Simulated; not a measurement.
# TmCd, r2SCAN: a self-consistent calculation at fixed positions

Program: an electronic-structure code (development build), plane waves with its own PAW datasets. The cell is a crystal's, with a point defect. It was generated, and needn't be a real material.

## Input

Lengths are in Å, energies in eV and positions fractional. Keys for the starting density, mixing and convergence are left out.

```yaml
crystal:
  lattice:
    - [3.515604, 0.008798, 0.007011]
    - [0.008798, 3.549679, 0.019317]
    - [0.007011, 0.019317, 3.527223]
  atoms:
    - { symbol: Tm, position: [0.024119, 0.995027, 0.998208] }
    - { symbol: Cd, position: [0.5033, 0.50732, 0.482997] }
kpoints:
  mp_grid: { grid: [5, 5, 5], shift: [0.0, 0.0, 0.5] }
magnetization:
  spin_polarized: false
scf:
  occupations: { method: gaussian, width: 0.0129 }
  lower_state_search: standard
hamiltonian:
  pseudopotentials: { kind: paw }
  xc: r2scan
basis:
  ecutwfc: 500
```

## Result

- Free energy: -21190.5670 eV per cell, -10595.2835 eV per atom (its zero depends on the PAW datasets)
- Energy extrapolated to zero smearing: -21190.5666 eV per cell
- Valence electrons: 43
- k-points at the start of the run: 63
- Spin: not polarised

Electrons near each atom are the smooth valence density's integral over a sphere (radii in Å: Tm 1.40, Cd 1.40). The spheres may overlap, only waves up to 11 Å⁻¹ are summed, and the values aren't ionic charges.

| Atom | Electrons |
|---|---|
| Tm 1 | 20.98 |
| Cd 2 | 19.01 |

Long-wave Fourier components of the smooth valence density, as its integral over the cell times exp(-iG·r), in electrons:

| h k l | d, Å | Re | Im |
|---|---|---|---|
| 0 1 0 | 3.550 | 2.29 | 1.23 |
| 0 0 1 | 3.527 | 2.37 | -1.40 |
| 1 0 0 | 3.516 | 2.09 | -2.29 |
| 0 1 1 | 2.516 | 25.8 | 1.31 |
| 1 1 0 | 2.504 | 25.6 | -2.47 |
| 1 0 1 | 2.495 | 25.5 | -0.96 |
| 1 -1 0 | 2.492 | 25.4 | -2.25 |
| 0 1 -1 | 2.488 | 25.5 | -1.49 |
| 1 0 -1 | 2.485 | 25.3 | -3.74 |
| 1 1 1 | 2.052 | 2.56 | -1.69 |
| 1 -1 -1 | 2.040 | 2.43 | -1.55 |
| 1 1 -1 | 2.032 | 2.66 | 0.04 |
| 1 -1 1 | 2.030 | 2.53 | -3.27 |
| 0 2 0 | 1.775 | 18.0 | -0.08 |

This state isn't known to be the ground state.
